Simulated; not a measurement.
# Sm2Se6Yb2, r2SCAN: a self-consistent calculation at fixed positions

Program: an electronic-structure code (development build), plane waves with its own PAW datasets. The cell is disordered. It was generated, and needn't be a real material.

## Input

Lengths are in Å, energies in eV and positions fractional. Keys for the starting density, mixing and convergence are left out.

```yaml
crystal:
  lattice:
    - [6.942831, 0.782358, 0.155598]
    - [0.661115, 5.715613, 1.275433]
    - [0.530947, -0.278415, 7.30352]
  atoms:
    - { symbol: Sm, position: [0.105762, 0.557078, 0.646572] }
    - { symbol: Sm, position: [0.492496, 0.017499, 0.547741] }
    - { symbol: Se, position: [0.529117, 0.024532, 0.114669] }
    - { symbol: Se, position: [0.258045, 0.65112, 0.227681] }
    - { symbol: Se, position: [0.058201, 0.163089, 0.424526] }
    - { symbol: Se, position: [0.432157, 0.614431, 0.892654] }
    - { symbol: Se, position: [0.89312, 0.911971, 0.244956] }
    - { symbol: Se, position: [0.152122, 0.211842, 0.060047] }
    - { symbol: Yb, position: [0.86573, 0.081386, 0.821599] }
    - { symbol: Yb, position: [0.711166, 0.489316, 0.215324] }
kpoints:
  mp_grid: { grid: [3, 3, 3], shift: [0.5, 0.5, 0.5] }
magnetization:
  spin_polarized: false
scf:
  occupations: { method: fermi_dirac, width: 0.0384 }
  lower_state_search: standard
hamiltonian:
  pseudopotentials: { kind: paw }
  xc: r2scan
basis:
  ecutwfc: 500
```

## Result

- Free energy: -76993.1994 eV per cell, -7699.3199 eV per atom (its zero depends on the PAW datasets)
- Energy extrapolated to zero smearing: -76993.1665 eV per cell
- Valence electrons: 176
- k-points at the start of the run: 14
- Spin: not polarised

Electrons near each atom are the smooth valence density's integral over a sphere (radii in Å: Sm 1.40, Se 1.40, Yb 1.40). The spheres may overlap, only waves up to 11 Å⁻¹ are summed, and the values aren't ionic charges.

| Atom | Electrons |
|---|---|
| Sm 1 | 13.63 |
| Sm 2 | 13.63 |
| Se 3 | 14.99 |
| Se 4 | 14.95 |
| Se 5 | 15.07 |
| Se 6 | 14.91 |
| Se 7 | 15.04 |
| Se 8 | 14.98 |
| Yb 9 | 21.99 |
| Yb 10 | 21.94 |

Long-wave Fourier components of the smooth valence density, as its integral over the cell times exp(-iG·r), in electrons:

| h k l | d, Å | Re | Im |
|---|---|---|---|
| 0 0 1 | 7.190 | 18.6 | -28.8 |
| 1 0 0 | 6.801 | 11.4 | 1.96 |
| 0 1 0 | 5.657 | 15.9 | -8.32 |
| 1 0 1 | 5.069 | -7.60 | 9.10 |
| 1 1 0 | 4.890 | 16.6 | -4.56 |
| 0 1 1 | 4.871 | 2.27 | 5.93 |
| 1 0 -1 | 4.822 | -18.6 | 2.42 |
| 1 1 1 | 4.443 | -0.69 | 1.63 |
| 0 1 -1 | 4.115 | -8.27 | -7.12 |
| 1 -1 0 | 3.955 | 3.58 | 35.4 |
| 1 1 -1 | 3.736 | 29.8 | -8.92 |
| 1 -1 -1 | 3.607 | 41.6 | 21.1 |
| 0 0 2 | 3.595 | -25.5 | -11.5 |
| 2 0 0 | 3.401 | 8.97 | -1.03 |

This state isn't known to be the ground state.
